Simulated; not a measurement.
# Fe2F6Rb2, LDA +U: a self-consistent calculation at fixed positions

Program: an electronic-structure code (development build), plane waves with its own PAW datasets. The cell is a known structure type with other elements put in, at an estimated volume. It was generated, and needn't be a real material.

## Input

Lengths are in Å, energies in eV and positions fractional. Keys for the starting density, mixing and convergence are left out.

```yaml
crystal:
  lattice:
    - [4.19657163, 0.0, 0.0]
    - [0.0, 4.19657163, 0.0]
    - [0.0, 0.0, 8.39314327]
  atoms:
    - { symbol: Fe, position: [0.0, 0.0, 0.0], spin: 4.0 }
    - { symbol: Fe, position: [0.0, 0.0, 0.5], spin: -4.0 }
    - { symbol: F, position: [0.5, 0.0, 0.0] }
    - { symbol: F, position: [0.5, 0.0, 0.5] }
    - { symbol: F, position: [0.0, 0.5, 0.0] }
    - { symbol: F, position: [0.0, 0.5, 0.5] }
    - { symbol: F, position: [0.0, 0.0, 0.25] }
    - { symbol: F, position: [0.0, 0.0, 0.75] }
    - { symbol: Rb, position: [0.5, 0.5, 0.25] }
    - { symbol: Rb, position: [0.5, 0.5, 0.75] }
kpoints:
  mp_grid: { grid: [4, 4, 2], shift: [0.0, 0.0, 0.5] }
magnetization:
  spin_polarized: true
scf:
  occupations: { method: fermi_dirac }
hamiltonian:
  pseudopotentials: { kind: paw }
  xc: lda
  hubbard:
    projectors: all-electron-ortho-atomic
    sites: [{ species: Fe, l: d, u_eff: 1.96 }]
basis:
  ecutwfc: 420
```

## Result

- Free energy: -19948.4093 eV per cell, -1994.8409 eV per atom (its zero depends on the PAW datasets)
- Energy extrapolated to zero smearing: -19948.4071 eV per cell
- Valence electrons: 92
- k-points at the start of the run: 16 (the crystal's symmetry wasn't imposed)
- Spin: collinear
- Total spin moment of the cell: about 0.0 μB

Electrons near each atom are the smooth valence density's integral over a sphere (radii in Å: Fe 1.40, F 0.96, Rb 1.40). The spheres may overlap, only waves up to 11 Å⁻¹ are summed, and the values aren't ionic charges. The spin moments are the program's own, from other spheres that don't overlap.

| Atom | Electrons | Spin moment, μB |
|---|---|---|
| Fe 1 | 15.29 | 3.43 |
| Fe 2 | 15.29 | -3.43 |
| F 3 | 6.68 | 0.07 |
| F 4 | 6.68 | -0.07 |
| F 5 | 6.68 | 0.07 |
| F 6 | 6.68 | -0.07 |
| F 7 | 6.68 | 0.00 |
| F 8 | 6.68 | 0.00 |
| Rb 9 | 7.45 | 0.00 |
| Rb 10 | 7.45 | 0.00 |

Long-wave Fourier components of the smooth valence density, as its integral over the cell times exp(-iG·r), in electrons:

| h k l | d, Å | Re | Im |
|---|---|---|---|
| 0 0 2 | 4.197 | 26.8 | 0.00 |
| 0 1 0 | 4.197 | 26.9 | 0.00 |
| 1 0 0 | 4.197 | 26.9 | 0.00 |
| 0 1 2 | 2.967 | 19.7 | 0.00 |
| 0 1 -2 | 2.967 | 19.7 | 0.00 |
| 1 0 2 | 2.967 | 19.7 | 0.00 |
| 1 0 -2 | 2.967 | 19.7 | 0.00 |
| 1 1 0 | 2.967 | 19.8 | 0.00 |
| 1 -1 0 | 2.967 | 19.8 | 0.00 |
| 1 1 1 | 2.798 | 0.17 | 0.00 |
| 1 1 -1 | 2.798 | 0.17 | 0.00 |
| 1 -1 1 | 2.798 | -0.17 | 0.00 |
| 1 -1 -1 | 2.798 | -0.17 | 0.00 |
| 1 1 2 | 2.423 | -14.7 | 0.00 |

This state isn't known to be the ground state.
